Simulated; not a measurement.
# La2K4V2O2, a composed functional: a self-consistent calculation at fixed positions

Program: an electronic-structure code (development build), plane waves with its own PAW datasets. The cell is disordered. It was generated, and needn't be a real material.

## Input

Lengths are in Å, energies in eV and positions fractional. Keys for the starting density, mixing and convergence are left out.

```yaml
crystal:
  lattice:
    - [6.689233, 0.486796, -0.093541]
    - [0.621286, 6.085337, -0.602737]
    - [0.169677, 0.223924, 6.068993]
  atoms:
    - { symbol: La, position: [0.373692, 0.764343, 0.310705] }
    - { symbol: La, position: [0.973805, 0.071423, 0.794805] }
    - { symbol: K, position: [0.884433, 0.765307, 0.193826] }
    - { symbol: K, position: [0.613431, 0.503965, 0.869804] }
    - { symbol: K, position: [0.985275, 0.253348, 0.30556] }
    - { symbol: K, position: [0.464907, 0.02992, 0.830975] }
    - { symbol: V, position: [0.53988, 0.271632, 0.270077] }
    - { symbol: V, position: [0.995154, 0.592696, 0.668366] }
    - { symbol: O, position: [0.316581, 0.152517, 0.47916] }
    - { symbol: O, position: [0.669638, 0.521549, 0.467302] }
kpoints:
  mp_grid: { grid: [3, 3, 3], shift: [0.0, 0.0, 0.0] }
magnetization:
  spin_polarized: false
scf:
  occupations: { method: fermi_dirac }
  lower_state_search: "off"
hamiltonian:
  pseudopotentials: { kind: paw }
  xc: { exchange: rpbe, correlation: pbe }
basis:
  ecutwfc: 420
```

## Result

- Free energy: -25650.0421 eV per cell, -2565.0042 eV per atom (its zero depends on the PAW datasets)
- Energy extrapolated to zero smearing: -25649.7422 eV per cell
- Valence electrons: 96
- k-points at the start of the run: 14
- Spin: not polarised

Electrons near each atom are the smooth valence density's integral over a sphere (radii in Å: La 1.40, K 1.40, V 1.40, O 0.95). The spheres may overlap, only waves up to 11 Å⁻¹ are summed, and the values aren't ionic charges.

| Atom | Electrons |
|---|---|
| La 1 | 8.28 |
| La 2 | 8.34 |
| K 3 | 7.98 |
| K 4 | 8.02 |
| K 5 | 8.04 |
| K 6 | 7.99 |
| V 7 | 11.87 |
| V 8 | 11.76 |
| O 9 | 5.55 |
| O 10 | 5.56 |

Long-wave Fourier components of the smooth valence density, as its integral over the cell times exp(-iG·r), in electrons:

| h k l | d, Å | Re | Im |
|---|---|---|---|
| 1 0 0 | 6.603 | -2.07 | 7.41 |
| 0 0 1 | 6.063 | -10.1 | -4.98 |
| 0 1 0 | 6.041 | -4.80 | -5.46 |
| 1 1 0 | 4.906 | -2.31 | -3.92 |
| 1 0 1 | 4.528 | -2.76 | 16.1 |
| 0 1 -1 | 4.420 | 12.8 | 2.70 |
| 1 0 -1 | 4.406 | -2.72 | -5.03 |
| 0 1 1 | 4.152 | 0.45 | 2.69 |
| 1 -1 0 | 4.112 | -0.35 | -21.5 |
| 1 1 -1 | 3.872 | 2.73 | 11.9 |
| 1 1 1 | 3.758 | 8.53 | -3.54 |
| 1 -1 1 | 3.502 | 3.95 | 1.17 |
| 1 -1 -1 | 3.313 | 1.93 | 8.20 |
| 2 0 0 | 3.301 | 26.8 | 5.28 |

This state isn't known to be the ground state.
